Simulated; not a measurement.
# Sb4Se4Br4, a composed functional: a self-consistent calculation at fixed positions

Program: an electronic-structure code (development build), plane waves with its own PAW datasets. The cell is a known structure type with other elements put in, at an estimated volume. It was generated, and needn't be a real material.

## Input

Lengths are in Å, energies in eV and positions fractional. Keys for the starting density, mixing and convergence are left out.

```yaml
crystal:
  lattice:
    - [8.337455, 0.0, 0.0]
    - [0.0, 3.95593, 0.0]
    - [0.0, 0.0, 9.980407]
  atoms:
    - { symbol: Sb, position: [0.1183, 0.25, 0.1285] }
    - { symbol: Sb, position: [0.3817, 0.75, 0.6285] }
    - { symbol: Sb, position: [0.6183, 0.25, 0.3715] }
    - { symbol: Sb, position: [0.8817, 0.75, 0.8715] }
    - { symbol: Se, position: [0.8346, 0.25, 0.0482] }
    - { symbol: Se, position: [0.6654, 0.75, 0.5482] }
    - { symbol: Se, position: [0.3346, 0.25, 0.4518] }
    - { symbol: Se, position: [0.1654, 0.75, 0.9518] }
    - { symbol: Br, position: [0.5156, 0.25, 0.8265] }
    - { symbol: Br, position: [0.9844, 0.75, 0.3265] }
    - { symbol: Br, position: [0.0156, 0.25, 0.6735] }
    - { symbol: Br, position: [0.4844, 0.75, 0.1735] }
kpoints:
  mp_grid: { grid: [2, 5, 2], shift: [0.0, 0.5, 0.0] }
magnetization:
  spin_polarized: false
scf:
  occupations: { method: fermi_dirac, width: 0.0426 }
  lower_state_search: "off"
hamiltonian:
  pseudopotentials: { kind: paw }
  xc: { exchange: { rpbe: 0.78, rpw86: 0.22 }, correlation: lda }
basis:
  ecutwfc: 420
```

## Result

- Free energy: -59664.2101 eV per cell, -4972.0175 eV per atom (its zero depends on the PAW datasets)
- Energy extrapolated to zero smearing: -59664.2101 eV per cell
- Valence electrons: 152
- k-points at the start of the run: 12
- Spin: not polarised

Electrons near each atom are the smooth valence density's integral over a sphere (radii in Å: Sb 1.40, Se 1.40, Br 1.40). The spheres may overlap, only waves up to 11 Å⁻¹ are summed, and the values aren't ionic charges.

| Atom | Electrons |
|---|---|
| Sb 1 | 13.05 |
| Sb 2 | 13.05 |
| Sb 3 | 13.05 |
| Sb 4 | 13.05 |
| Se 5 | 15.18 |
| Se 6 | 15.18 |
| Se 7 | 15.18 |
| Se 8 | 15.18 |
| Br 9 | 6.10 |
| Br 10 | 6.10 |
| Br 11 | 6.10 |
| Br 12 | 6.10 |

Long-wave Fourier components of the smooth valence density, as its integral over the cell times exp(-iG·r), in electrons:

| h k l | d, Å | Re | Im |
|---|---|---|---|
| 1 0 1 | 6.399 | 43.5 | 0.00 |
| 1 0 -1 | 6.399 | 43.5 | 0.00 |
| 0 0 2 | 4.990 | 31.0 | 0.00 |
| 1 0 2 | 4.282 | -5.81 | 0.00 |
| 1 0 -2 | 4.282 | 5.81 | 0.00 |
| 2 0 0 | 4.169 | -3.77 | 0.00 |
| 2 0 1 | 3.847 | -14.3 | 0.00 |
| 2 0 -1 | 3.847 | 14.3 | 0.00 |
| 0 1 1 | 3.678 | -30.1 | 0.00 |
| 0 1 -1 | 3.678 | 30.1 | 0.00 |
| 1 1 1 | 3.365 | 21.1 | 0.00 |
| 1 1 -1 | 3.365 | 21.1 | 0.00 |
| 1 -1 1 | 3.365 | -21.1 | 0.00 |
| 1 -1 -1 | 3.365 | -21.1 | 0.00 |

This state isn't known to be the ground state.
